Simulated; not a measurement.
# Rh3BY, a composed functional: a self-consistent calculation at fixed positions

Program: an electronic-structure code (development build), plane waves with its own PAW datasets. The cell is a known structure type with other elements put in, then strained and with its atoms displaced. It was generated, and needn't be a real material.

## Input

Lengths are in Å, energies in eV and positions fractional. Keys for the starting density, mixing and convergence are left out.

```yaml
crystal:
  lattice:
    - [4.193082, 0.053264, 0.053712]
    - [0.053264, 4.184806, 0.001309]
    - [0.053712, 0.001309, 4.102049]
  atoms:
    - { symbol: Rh, position: [0.00139, 0.514161, 0.481729] }
    - { symbol: Rh, position: [0.508932, 0.971206, 0.495526] }
    - { symbol: Rh, position: [0.502712, 0.511627, 0.995753] }
    - { symbol: B, position: [0.495236, 0.483134, 0.462151] }
    - { symbol: "Y", position: [0.989255, 0.991735, 0.974838] }
kpoints:
  mp_grid: { grid: [4, 4, 5], shift: [0.5, 0.5, 0.0] }
magnetization:
  spin_polarized: false
scf:
  occupations: { method: gaussian, width: 0.1464 }
  lower_state_search: "off"
hamiltonian:
  pseudopotentials: { kind: paw }
  xc: { exchange: r2scan, correlation: pbe }
basis:
  ecutwfc: 500
```

## Result

- Free energy: -23263.7449 eV per cell, -4652.7490 eV per atom (its zero depends on the PAW datasets)
- Energy extrapolated to zero smearing: -23263.7234 eV per cell
- Valence electrons: 65
- k-points at the start of the run: 40
- Spin: not polarised

Electrons near each atom are the smooth valence density's integral over a sphere (radii in Å: Rh 1.40, B 1.15, Y 1.40). The spheres may overlap, only waves up to 11 Å⁻¹ are summed, and the values aren't ionic charges.

| Atom | Electrons |
|---|---|
| Rh 1 | 16.54 |
| Rh 2 | 16.56 |
| Rh 3 | 16.63 |
| B 4 | 3.56 |
| Y 5 | 9.00 |

Long-wave Fourier components of the smooth valence density, as its integral over the cell times exp(-iG·r), in electrons:

| h k l | d, Å | Re | Im |
|---|---|---|---|
| 1 0 0 | 4.191 | -8.08 | 1.29 |
| 0 1 0 | 4.184 | -8.21 | 4.73 |
| 0 0 1 | 4.101 | -7.98 | -0.89 |
| 1 1 0 | 2.999 | -4.13 | -0.43 |
| 1 0 1 | 2.970 | -4.29 | 0.03 |
| 0 1 1 | 2.929 | -4.12 | 0.12 |
| 0 1 -1 | 2.929 | -4.24 | -3.43 |
| 1 -1 0 | 2.924 | -3.85 | 2.20 |
| 1 0 -1 | 2.894 | -4.15 | 0.12 |
| 1 1 1 | 2.443 | 29.1 | 1.65 |
| 1 -1 1 | 2.401 | 28.2 | 1.06 |
| 1 1 -1 | 2.400 | 28.4 | -1.99 |
| 1 -1 -1 | 2.361 | 27.8 | -2.50 |
| 2 0 0 | 2.095 | 25.0 | -0.71 |

This state isn't known to be the ground state.
